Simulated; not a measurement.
# Sm2Pd6, r2SCAN: a self-consistent calculation at fixed positions

Program: an electronic-structure code (development build), plane waves with its own PAW datasets. The cell matches entry 1537927 of the Crystallography Open Database, at 1.024 times its volume per atom.

## Input

Lengths are in Å, energies in eV and positions fractional. Keys for the starting density, mixing and convergence are left out.

```yaml
crystal:
  lattice:
    - [4.13303452, 0.0, 4.13303452]
    - [0.0, 4.13303452, 0.0]
    - [4.13303452, 0.0, -4.13303452]
  atoms:
    - { symbol: Sm, position: [0.0, 0.0, 0.0], spin: 5.0 }
    - { symbol: Sm, position: [0.5, 0.0, 0.5], spin: 5.0 }
    - { symbol: Pd, position: [0.25, 0.5, 0.75], spin: 1.0 }
    - { symbol: Pd, position: [0.75, 0.5, 0.25], spin: 1.0 }
    - { symbol: Pd, position: [0.0, 0.0, 0.5], spin: 1.0 }
    - { symbol: Pd, position: [0.5, 0.0, 0.0], spin: 1.0 }
    - { symbol: Pd, position: [0.25, 0.5, 0.25], spin: 1.0 }
    - { symbol: Pd, position: [0.75, 0.5, 0.75], spin: 1.0 }
kpoints:
  mp_grid: { grid: [3, 4, 3], shift: [0.5, 0.5, 0.5] }
magnetization:
  spin_polarized: true
scf:
  occupations: { method: fermi_dirac }
hamiltonian:
  pseudopotentials: { kind: paw }
  xc: r2scan
basis:
  ecutwfc: 500
```

## Result

- Free energy: -58436.3771 eV per cell, -7304.5471 eV per atom (its zero depends on the PAW datasets)
- Energy extrapolated to zero smearing: -58436.2685 eV per cell
- Valence electrons: 140
- k-points at the start of the run: 18 (the crystal's symmetry wasn't imposed)
- Spin: collinear
- Total spin moment of the cell: about 10.7 μB

Electrons near each atom are the smooth valence density's integral over a sphere (radii in Å: Sm 1.40, Pd 1.40). The spheres may overlap, only waves up to 11 Å⁻¹ are summed, and the values aren't ionic charges. The spin moments are the program's own, from other spheres that don't overlap.

| Atom | Electrons | Spin moment, μB |
|---|---|---|
| Sm 1 | 13.84 | 5.29 |
| Sm 2 | 13.84 | 5.29 |
| Pd 3 | 17.35 | -0.04 |
| Pd 4 | 17.35 | -0.04 |
| Pd 5 | 17.35 | -0.04 |
| Pd 6 | 17.35 | -0.04 |
| Pd 7 | 17.35 | -0.04 |
| Pd 8 | 17.35 | -0.04 |

Long-wave Fourier components of the smooth valence density, as its integral over the cell times exp(-iG·r), in electrons:

| h k l | d, Å | Re | Im |
|---|---|---|---|
| 0 1 0 | 4.133 | -6.19 | 0.00 |
| 1 0 1 | 4.133 | -6.17 | 0.00 |
| 1 0 -1 | 4.133 | -6.17 | 0.00 |
| 0 0 2 | 2.922 | -6.00 | 0.00 |
| 1 1 1 | 2.922 | -6.01 | 0.00 |
| 1 1 -1 | 2.922 | -6.01 | 0.00 |
| 1 -1 1 | 2.922 | -6.01 | 0.00 |
| 1 -1 -1 | 2.922 | -6.01 | 0.00 |
| 2 0 0 | 2.922 | -5.98 | 0.00 |
| 0 1 2 | 2.386 | 69.5 | 0.00 |
| 0 1 -2 | 2.386 | 69.5 | 0.00 |
| 2 1 0 | 2.386 | 69.5 | 0.00 |
| 2 -1 0 | 2.386 | 69.5 | 0.00 |
| 0 2 0 | 2.067 | 57.4 | 0.00 |

This state isn't known to be the ground state. An open f shell has many self-consistent states, and a run often ends in a higher one.
